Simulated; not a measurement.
# Ga4O6, r2SCAN: a self-consistent calculation at fixed positions

Program: an electronic-structure code (development build), plane waves with its own PAW datasets. The cell is strained, with displaced atoms. It was generated, and needn't be a real material.

## Input

Lengths are in Å, energies in eV and positions fractional. Keys for the starting density, mixing and convergence are left out.

```yaml
crystal:
  lattice:
    - [0.012091, 3.057321, 0.015503]
    - [6.361031, -1.504347, -0.071327]
    - [1.503624, -0.02322, -5.818613]
  atoms:
    - { symbol: Ga, position: [0.131815, 0.146314, 0.202689] }
    - { symbol: Ga, position: [0.843396, 0.806389, 0.812531] }
    - { symbol: Ga, position: [0.673708, 0.348084, 0.698368] }
    - { symbol: Ga, position: [0.421994, 0.686895, 0.332781] }
    - { symbol: O, position: [0.158477, 0.324814, 0.87258] }
    - { symbol: O, position: [0.847762, 0.702317, 0.102057] }
    - { symbol: O, position: [0.23119, 0.386354, 0.400201] }
    - { symbol: O, position: [0.790002, 0.651512, 0.535623] }
    - { symbol: O, position: [0.468003, 0.958558, 0.75145] }
    - { symbol: O, position: [0.553901, 0.036638, 0.273428] }
kpoints:
  mp_grid: { grid: [6, 3, 3], shift: [0.5, 0.5, 0.5] }
magnetization:
  spin_polarized: false
scf:
  occupations: { method: fermi_dirac }
  lower_state_search: "off"
hamiltonian:
  pseudopotentials: { kind: paw }
  xc: r2scan
basis:
  ecutwfc: 500
```

## Result

- Free energy: -18573.4670 eV per cell, -1857.3467 eV per atom (its zero depends on the PAW datasets)
- Energy extrapolated to zero smearing: -18573.4670 eV per cell
- Valence electrons: 88
- k-points at the start of the run: 27
- Spin: not polarised

Electrons near each atom are the smooth valence density's integral over a sphere (radii in Å: Ga 1.40, O 0.95). The spheres may overlap, only waves up to 11 Å⁻¹ are summed, and the values aren't ionic charges.

| Atom | Electrons |
|---|---|
| Ga 1 | 13.55 |
| Ga 2 | 13.77 |
| Ga 3 | 12.80 |
| Ga 4 | 13.56 |
| O 5 | 5.80 |
| O 6 | 5.85 |
| O 7 | 5.70 |
| O 8 | 5.92 |
| O 9 | 5.84 |
| O 10 | 5.97 |

Long-wave Fourier components of the smooth valence density, as its integral over the cell times exp(-iG·r), in electrons:

| h k l | d, Å | Re | Im |
|---|---|---|---|
| 0 1 0 | 6.148 | -0.97 | 4.33 |
| 0 0 1 | 5.803 | -4.02 | -0.81 |
| 0 1 1 | 4.904 | 10.5 | -5.12 |
| 0 1 -1 | 3.760 | 9.06 | 2.63 |
| 0 2 0 | 3.074 | -17.8 | 0.90 |
| 0 2 1 | 3.066 | -36.2 | -0.31 |
| 1 0 0 | 2.974 | -3.12 | 5.00 |
| 1 -1 0 | 2.960 | 14.0 | 1.11 |
| 0 1 2 | 2.935 | -21.4 | 2.96 |
| 0 0 2 | 2.901 | -27.1 | 7.35 |
| 1 -1 -1 | 2.717 | -8.53 | 2.09 |
| 1 0 1 | 2.705 | -8.41 | 1.54 |
| 1 0 -1 | 2.591 | 30.0 | -1.65 |
| 1 -1 1 | 2.563 | 21.6 | -6.22 |

This state isn't known to be the ground state.
